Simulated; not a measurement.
# LaAuSb, a composed functional: a self-consistent calculation at fixed positions

Program: an electronic-structure code (development build), plane waves with its own PAW datasets. The cell is a known structure type with other elements put in, at an estimated volume. It was generated, and needn't be a real material.

## Input

Lengths are in Å, energies in eV and positions fractional. Keys for the starting density, mixing and convergence are left out.

```yaml
crystal:
  lattice:
    - [0.0, 3.362759, 3.362759]
    - [3.362759, 0.0, 3.362759]
    - [3.362759, 3.362759, 0.0]
  atoms:
    - { symbol: La, position: [0.5, 0.5, 0.5] }
    - { symbol: Au, position: [0.25, 0.25, 0.25] }
    - { symbol: Sb, position: [0.0, 0.0, 0.0] }
kpoints:
  mp_grid: { grid: [5, 5, 5], shift: [0.0, 0.0, 0.0] }
magnetization:
  spin_polarized: false
scf:
  occupations: { method: fermi_dirac, width: 0.0439 }
  lower_state_search: "off"
hamiltonian:
  pseudopotentials: { kind: paw }
  xc:
    exchange: { pbe: { weight: 1.0, kappa: 1.138, mu: 0.1276 } }
    correlation: lyp
basis:
  ecutwfc: 420
```

## Result

- Free energy: -25540.4204 eV per cell, -8513.4735 eV per atom (its zero depends on the PAW datasets)
- Energy extrapolated to zero smearing: -25540.4172 eV per cell
- Valence electrons: 45
- k-points at the start of the run: 10
- Spin: not polarised

Electrons near each atom are the smooth valence density's integral over a sphere (radii in Å: La 1.40, Au 1.40, Sb 1.40). The spheres may overlap, only waves up to 11 Å⁻¹ are summed, and the values aren't ionic charges.

| Atom | Electrons |
|---|---|
| La 1 | 8.35 |
| Au 2 | 18.10 |
| Sb 3 | 13.23 |

Long-wave Fourier components of the smooth valence density, as the integral over the cell of the density times exp(-iG·r), in electrons:

| h k l | d, Å | Re | Im |
|---|---|---|---|
| 0 0 1 | 3.883 | 4.92 | -14.1 |
| 0 1 0 | 3.883 | 4.92 | -14.1 |
| 1 0 0 | 3.883 | 4.92 | -14.1 |
| 1 1 1 | 3.883 | 4.92 | 14.1 |
| 0 1 1 | 3.363 | 1.65 | 0.00 |
| 1 0 1 | 3.363 | 1.65 | 0.00 |
| 1 1 0 | 3.363 | 1.65 | 0.00 |
| 0 1 -1 | 2.378 | 18.6 | 0.00 |
| 1 0 -1 | 2.378 | 18.6 | 0.00 |
| 1 1 2 | 2.378 | 18.6 | 0.00 |
| 1 2 1 | 2.378 | 18.6 | 0.00 |
| 1 -1 0 | 2.378 | 18.6 | 0.00 |
| 2 1 1 | 2.378 | 18.6 | 0.00 |
| 1 1 -1 | 2.028 | 4.42 | -7.12 |

This state isn't known to be the ground state.
